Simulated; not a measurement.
# C2B4Tb2Ni3, r2SCAN: a self-consistent calculation at fixed positions

Program: an electronic-structure code (development build), plane waves with its own PAW datasets. The cell is a crystal's, with a point defect. It was generated, and needn't be a real material.

## Input

Lengths are in Å, energies in eV and positions fractional. Keys for the starting density, mixing and convergence are left out.

```yaml
crystal:
  lattice:
    - [0.030998, 7.077532, -0.065797]
    - [3.505699, 0.015499, -0.05064]
    - [1.835173, 1.82558, -5.065573]
  atoms:
    - { symbol: C, position: [0.99143, 0.025637, 0.004706] }
    - { symbol: C, position: [0.504408, 0.008798, 0.993018] }
    - { symbol: B, position: [0.058989, 0.143755, 0.708083] }
    - { symbol: B, position: [0.559539, 0.106851, 0.713436] }
    - { symbol: B, position: [0.432787, 0.848346, 0.288248] }
    - { symbol: B, position: [0.926191, 0.882426, 0.296463] }
    - { symbol: Tb, position: [0.256938, 0.457502, 0.010101] }
    - { symbol: Tb, position: [0.74819, 0.467098, 0.011327] }
    - { symbol: Ni, position: [0.379868, 0.238243, 0.483664] }
    - { symbol: Ni, position: [0.876003, 0.263572, 0.472567] }
    - { symbol: Ni, position: [0.602698, 0.789617, 0.500815] }
kpoints:
  mp_grid: { grid: [3, 6, 4], shift: [0.0, 0.5, 0.5] }
magnetization:
  spin_polarized: false
scf:
  occupations: { method: cold, width: 0.017 }
hamiltonian:
  pseudopotentials: { kind: paw }
  xc: r2scan
basis:
  ecutwfc: 500
```

## Result

- Free energy: -38570.7680 eV per cell, -3506.4335 eV per atom (its zero depends on the PAW datasets)
- Energy extrapolated to zero smearing: -38570.7679 eV per cell
- Valence electrons: 112
- k-points at the start of the run: 36
- Spin: not polarised

Electrons near each atom are the smooth valence density's integral over a sphere (radii in Å: C 1.06, B 1.15, Tb 1.40, Ni 1.38). The spheres may overlap, only waves up to 11 Å⁻¹ are summed, and the values aren't ionic charges.

| Atom | Electrons |
|---|---|
| C 1 | 4.33 |
| C 2 | 4.42 |
| B 3 | 3.04 |
| B 4 | 3.67 |
| B 5 | 3.50 |
| B 6 | 3.47 |
| Tb 7 | 16.95 |
| Tb 8 | 17.01 |
| Ni 9 | 18.30 |
| Ni 10 | 18.22 |
| Ni 11 | 18.51 |

Long-wave Fourier components of the smooth valence density, as its integral over the cell times exp(-iG·r), in electrons:

| h k l | d, Å | Re | Im |
|---|---|---|---|
| 1 0 0 | 6.635 | -14.7 | 10.9 |
| 0 0 1 | 5.021 | -13.0 | -6.38 |
| 1 0 1 | 4.910 | 13.1 | -10.5 |
| 1 0 -1 | 3.466 | 10.2 | -7.71 |
| 2 0 1 | 3.357 | -17.2 | -11.8 |
| 0 1 1 | 3.339 | -23.4 | 9.73 |
| 2 0 0 | 3.318 | -10.1 | 16.1 |
| 0 1 0 | 3.279 | -11.1 | -20.8 |
| 1 1 1 | 3.130 | 11.2 | 8.52 |
| 1 -1 0 | 3.084 | 4.69 | 11.8 |
| 1 -1 -1 | 2.855 | -2.71 | -10.9 |
| 1 1 0 | 2.814 | -11.8 | -9.64 |
| 1 0 2 | 2.677 | -12.2 | 8.74 |
| 1 1 2 | 2.522 | -9.98 | -7.64 |

This state isn't known to be the ground state.
